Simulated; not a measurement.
# Ga9Ru3Tm3, PBE: a self-consistent calculation at fixed positions

Program: an electronic-structure code (development build), plane waves with its own PAW datasets. The cell is strained, with displaced atoms. It was generated, and needn't be a real material.

## Input

Lengths are in Å, energies in eV and positions fractional. Keys for the starting density, mixing and convergence are left out.

```yaml
crystal:
  lattice:
    - [6.203617, -0.06269, 0.106888]
    - [-0.06269, 6.246998, 0.031799]
    - [0.106888, 0.031799, 6.231581]
  atoms:
    - { symbol: Ga, position: [0.520605, 0.49498, 0.484334] }
    - { symbol: Ga, position: [0.206007, 0.180332, 0.229352] }
    - { symbol: Ga, position: [0.779273, 0.251137, 0.195485] }
    - { symbol: Ga, position: [0.811853, 0.736326, 0.203879] }
    - { symbol: Ga, position: [0.180234, 0.792947, 0.176992] }
    - { symbol: Ga, position: [0.240949, 0.808699, 0.785479] }
    - { symbol: Ga, position: [0.781493, 0.786833, 0.78603] }
    - { symbol: Ga, position: [0.77545, 0.155697, 0.761033] }
    - { symbol: Ga, position: [0.1903, 0.173467, 0.769048] }
    - { symbol: Ru, position: [0.502629, 0.93875, 0.028308] }
    - { symbol: Ru, position: [0.003347, 0.48141, 0.929398] }
    - { symbol: Ru, position: [0.017243, 0.980011, 0.478016] }
    - { symbol: Tm, position: [0.007812, 0.5446, 0.511221] }
    - { symbol: Tm, position: [0.518629, 0.009795, 0.476936] }
    - { symbol: Tm, position: [0.483944, 0.497394, 0.969323] }
kpoints:
  mp_grid: { grid: [3, 3, 3], shift: [0.0, 0.0, 0.5] }
magnetization:
  spin_polarized: false
scf:
  occupations: { method: fermi_dirac }
  lower_state_search: "off"
hamiltonian:
  pseudopotentials: { kind: paw }
  xc: pbe
basis:
  ecutwfc: 420
```

## Result

- Free energy: -90420.0862 eV per cell, -6028.0057 eV per atom (its zero depends on the PAW datasets)
- Energy extrapolated to zero smearing: -90419.5387 eV per cell
- Valence electrons: 234
- k-points at the start of the run: 14
- Spin: not polarised

Electrons near each atom are the smooth valence density's integral over a sphere (radii in Å: Ga 1.40, Ru 1.40, Tm 1.40). The spheres may overlap, only waves up to 11 Å⁻¹ are summed, and the values aren't ionic charges.

| Atom | Electrons |
|---|---|
| Ga 1 | 11.94 |
| Ga 2 | 12.47 |
| Ga 3 | 12.18 |
| Ga 4 | 12.49 |
| Ga 5 | 12.76 |
| Ga 6 | 12.63 |
| Ga 7 | 12.58 |
| Ga 8 | 12.45 |
| Ga 9 | 12.44 |
| Ru 10 | 15.48 |
| Ru 11 | 15.43 |
| Ru 12 | 15.61 |
| Tm 13 | 21.28 |
| Tm 14 | 21.18 |
| Tm 15 | 21.10 |

Long-wave Fourier components of the smooth valence density, as its integral over the cell times exp(-iG·r), in electrons:

| h k l | d, Å | Re | Im |
|---|---|---|---|
| 0 1 0 | 6.246 | 7.39 | 12.1 |
| 0 0 1 | 6.229 | 1.66 | 4.70 |
| 1 0 0 | 6.200 | 5.88 | 0.19 |
| 1 0 1 | 4.472 | -15.3 | 0.00 |
| 1 -1 0 | 4.446 | -14.5 | -9.33 |
| 0 1 1 | 4.434 | -17.3 | -1.43 |
| 0 1 -1 | 4.387 | -15.9 | 8.10 |
| 1 1 0 | 4.356 | -12.7 | -1.41 |
| 1 0 -1 | 4.320 | -16.8 | -5.76 |
| 1 -1 1 | 3.648 | -4.35 | 10.6 |
| 1 1 1 | 3.624 | 10.3 | -10.6 |
| 1 -1 -1 | 3.590 | 20.7 | 9.76 |
| 1 1 -1 | 3.518 | 14.9 | -11.7 |
| 0 2 0 | 3.123 | 25.4 | -7.32 |

This state isn't known to be the ground state.
